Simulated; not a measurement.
# EuF2, PBE: a self-consistent calculation at fixed positions

Program: an electronic-structure code (development build), plane waves with its own PAW datasets. The cell is a known structure type with other elements put in, at an estimated volume. It was generated, and needn't be a real material.

## Input

Lengths are in Å, energies in eV and positions fractional. Keys for the starting density, mixing and convergence are left out.

```yaml
crystal:
  lattice:
    - [0.0, 2.98061669, 2.98061669]
    - [2.98061669, 0.0, 2.98061669]
    - [2.98061669, 2.98061669, 0.0]
  atoms:
    - { symbol: Eu, position: [0.0, 0.0, 0.0], spin: 7.0 }
    - { symbol: F, position: [0.25, 0.25, 0.25] }
    - { symbol: F, position: [0.75, 0.75, 0.75] }
kpoints:
  mp_grid: { grid: [5, 5, 5], shift: [0.0, 0.0, 0.0] }
magnetization:
  spin_polarized: true
scf:
  occupations: { method: fermi_dirac }
hamiltonian:
  pseudopotentials: { kind: paw }
  xc: pbe
basis:
  ecutwfc: 420
```

## Result

- Free energy: -10388.9405 eV per cell, -3462.9802 eV per atom (its zero depends on the PAW datasets)
- Energy extrapolated to zero smearing: -10388.9323 eV per cell
- Valence electrons: 31
- k-points at the start of the run: 10
- Spin: collinear
- Total spin moment of the cell: about 7.0 μB

Electrons near each atom are the smooth valence density's integral over a sphere (radii in Å: Eu 1.40, F 0.96). The spheres may overlap, only waves up to 11 Å⁻¹ are summed, and the values aren't ionic charges. The spin moments are the program's own, from other spheres that don't overlap.

| Atom | Electrons | Spin moment, μB |
|---|---|---|
| Eu 1 | 14.80 | 6.76 |
| F 2 | 6.70 | 0.00 |
| F 3 | 6.70 | 0.00 |

Long-wave Fourier components of the smooth valence density, as its integral over the cell times exp(-iG·r), in electrons:

| h k l | d, Å | Re | Im |
|---|---|---|---|
| 0 0 1 | 3.442 | 11.0 | 0.00 |
| 0 1 0 | 3.442 | 11.0 | 0.00 |
| 1 0 0 | 3.442 | 11.0 | 0.00 |
| 1 1 1 | 3.442 | 11.0 | 0.00 |
| 0 1 1 | 2.981 | -1.27 | 0.00 |
| 1 0 1 | 2.981 | -1.27 | 0.00 |
| 1 1 0 | 2.981 | -1.27 | 0.00 |
| 0 1 -1 | 2.108 | 15.1 | 0.00 |
| 1 0 -1 | 2.108 | 15.1 | 0.00 |
| 1 1 2 | 2.108 | 15.1 | 0.00 |
| 1 2 1 | 2.108 | 15.1 | 0.00 |
| 1 -1 0 | 2.108 | 15.1 | 0.00 |
| 2 1 1 | 2.108 | 15.1 | 0.00 |
| 0 1 2 | 1.797 | 5.04 | 0.00 |

This state isn't known to be the ground state.
